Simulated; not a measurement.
# MnS, PBE +U with spin-orbit coupling: a self-consistent calculation at fixed positions

Program: an electronic-structure code (development build), plane waves with its own PAW datasets. The cell is a known structure type with other elements put in, then strained and with its atoms displaced. It was generated, and needn't be a real material.

## Input

Lengths are in Å, energies in eV and positions fractional. Keys for the starting density, mixing and convergence are left out.

```yaml
crystal:
  lattice:
    - [0.016239, 2.569526, 2.533415]
    - [2.602315, -0.02291, 2.572564]
    - [2.584913, 2.591274, -0.005508]
  atoms:
    - { symbol: Mn, position: [0.128114, 0.94569, 0.985721], spin: 4.5, spin_axis: [0.0045, 0.71209, 0.70208] }
    - { symbol: S, position: [0.502725, 0.572336, 0.497596] }
kpoints:
  mp_grid: { grid: [6, 6, 6], shift: [0.0, 0.5, 0.5] }
magnetization:
  noncollinear: true
  spin_orbit: true
scf:
  occupations: { method: fermi_dirac }
hamiltonian:
  pseudopotentials: { kind: paw_fr }
  xc: pbe
  hubbard:
    projectors: all-electron-ortho-atomic
    sites: [{ species: Mn, l: d, u_eff: 6.4 }]
basis:
  ecutwfc: 420
```

## Result

- Free energy: -4800.4503 eV per cell, -2400.2252 eV per atom (its zero depends on the PAW datasets)
- Energy extrapolated to zero smearing: -4800.4503 eV per cell
- Valence electrons: 21
- k-points at the start of the run: 216
- Spin: spinor wavefunctions
- Total spin moment of the cell: about (0.0, 3.6, 3.5) μB

Electrons near each atom are the smooth valence density's integral over a sphere (radii in Å: Mn 1.40, S 1.32). The spheres may overlap, only waves up to 11 Å⁻¹ are summed, and the values aren't ionic charges. The spin moments are the program's own, under a smooth weight round each atom that overlaps its neighbours', so an atom can show some of a neighbour's spin and they needn't add up to the total.

| Atom | Electrons | Spin moment (x, y, z), μB |
|---|---|---|
| Mn 1 | 14.11 | 0.02, 3.05, 3.01 |
| S 2 | 5.62 | 0.00, 0.17, 0.16 |

Eigenvalues of the Hubbard occupation matrices (spin and orbital together):

- Mn 1 3d: 0.02 0.03 0.03 0.09 0.10 0.99 0.99 1.00 1.00 1.00

Long-wave Fourier components of the smooth valence density, as its integral over the cell times exp(-iG·r), in electrons:

| h k l | d, Å | Re | Im |
|---|---|---|---|
| 0 1 0 | 3.007 | 7.26 | 4.70 |
| 0 0 1 | 2.980 | 7.50 | 0.88 |
| 1 1 1 | 2.971 | 7.11 | -2.55 |
| 1 0 0 | 2.946 | 4.42 | -7.34 |
| 1 0 1 | 2.592 | 9.05 | -6.15 |
| 0 1 1 | 2.585 | 10.3 | 3.07 |
| 1 1 0 | 2.555 | 10.0 | -5.02 |
| 0 1 -1 | 1.835 | 7.12 | 1.50 |
| 1 -1 0 | 1.831 | 3.25 | -6.08 |
| 1 1 2 | 1.830 | 7.01 | -2.13 |
| 1 2 1 | 1.829 | 7.16 | -0.60 |
| 1 0 -1 | 1.806 | 4.66 | -5.30 |
| 2 1 1 | 1.804 | 2.96 | -6.45 |
| 1 -1 1 | 1.570 | 2.77 | -4.98 |

This state isn't known to be the ground state.
